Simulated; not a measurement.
# Tl2CdGeSe4, PBE: a self-consistent calculation at fixed positions

Program: an electronic-structure code (development build), plane waves with its own PAW datasets. The cell is a known structure type with other elements put in, then strained and with its atoms displaced. It was generated, and needn't be a real material.

## Input

Lengths are in Å, energies in eV and positions fractional. Keys for the starting density, mixing and convergence are left out.

```yaml
crystal:
  lattice:
    - [-4.025731, 4.055025, 3.391009]
    - [4.03366, -4.053048, 3.398059]
    - [4.047306, 4.074623, -3.388667]
  atoms:
    - { symbol: Tl, position: [0.508569, 0.987892, 0.483652] }
    - { symbol: Tl, position: [0.009496, 0.506953, 0.530153] }
    - { symbol: Cd, position: [0.504269, 0.498889, 0.992853] }
    - { symbol: Ge, position: [0.989403, 0.993832, 0.004106] }
    - { symbol: Se, position: [0.946477, 0.982497, 0.374902] }
    - { symbol: Se, position: [0.077481, 0.417064, 0.011569] }
    - { symbol: Se, position: [0.598037, 0.602616, 0.647448] }
    - { symbol: Se, position: [0.350524, 0.026832, 0.956904] }
kpoints:
  mp_grid: { grid: [4, 4, 3], shift: [0.5, 0.0, 0.5] }
magnetization:
  spin_polarized: false
scf:
  occupations: { method: fermi_dirac }
  lower_state_search: "off"
hamiltonian:
  pseudopotentials: { kind: paw }
  xc: pbe
basis:
  ecutwfc: 420
```

## Result

- Free energy: -57316.9810 eV per cell, -7164.6226 eV per atom (its zero depends on the PAW datasets)
- Energy extrapolated to zero smearing: -57316.9774 eV per cell
- Valence electrons: 124
- k-points at the start of the run: 24
- Spin: not polarised

Electrons near each atom are the smooth valence density's integral over a sphere (radii in Å: Tl 1.40, Cd 1.40, Ge 1.40, Se 1.40). The spheres may overlap, only waves up to 11 Å⁻¹ are summed, and the values aren't ionic charges.

| Atom | Electrons |
|---|---|
| Tl 1 | 11.15 |
| Tl 2 | 11.17 |
| Cd 3 | 18.65 |
| Ge 4 | 12.82 |
| Se 5 | 14.89 |
| Se 6 | 14.93 |
| Se 7 | 14.94 |
| Se 8 | 14.98 |

Long-wave Fourier components of the smooth valence density, as its integral over the cell times exp(-iG·r), in electrons:

| h k l | d, Å | Re | Im |
|---|---|---|---|
| 0 0 1 | 5.747 | 18.1 | 5.44 |
| 1 -1 0 | 5.716 | 22.8 | 4.19 |
| 1 0 0 | 5.212 | 0.65 | -3.91 |
| 0 1 -1 | 5.210 | -1.77 | 2.05 |
| 0 1 0 | 5.204 | -0.91 | 2.17 |
| 1 0 -1 | 5.192 | -2.77 | -4.49 |
| 1 -1 1 | 4.065 | 21.4 | -3.89 |
| 1 -1 -1 | 4.040 | 9.86 | -4.00 |
| 1 1 -1 | 3.394 | -4.14 | 1.30 |
| 1 0 1 | 3.209 | -2.89 | -35.9 |
| 0 1 -2 | 3.205 | -6.85 | -37.6 |
| 0 1 1 | 3.201 | -10.2 | -27.6 |
| 1 -2 1 | 3.197 | -0.72 | -34.3 |
| 2 -1 0 | 3.196 | -10.2 | 34.6 |

This state isn't known to be the ground state.
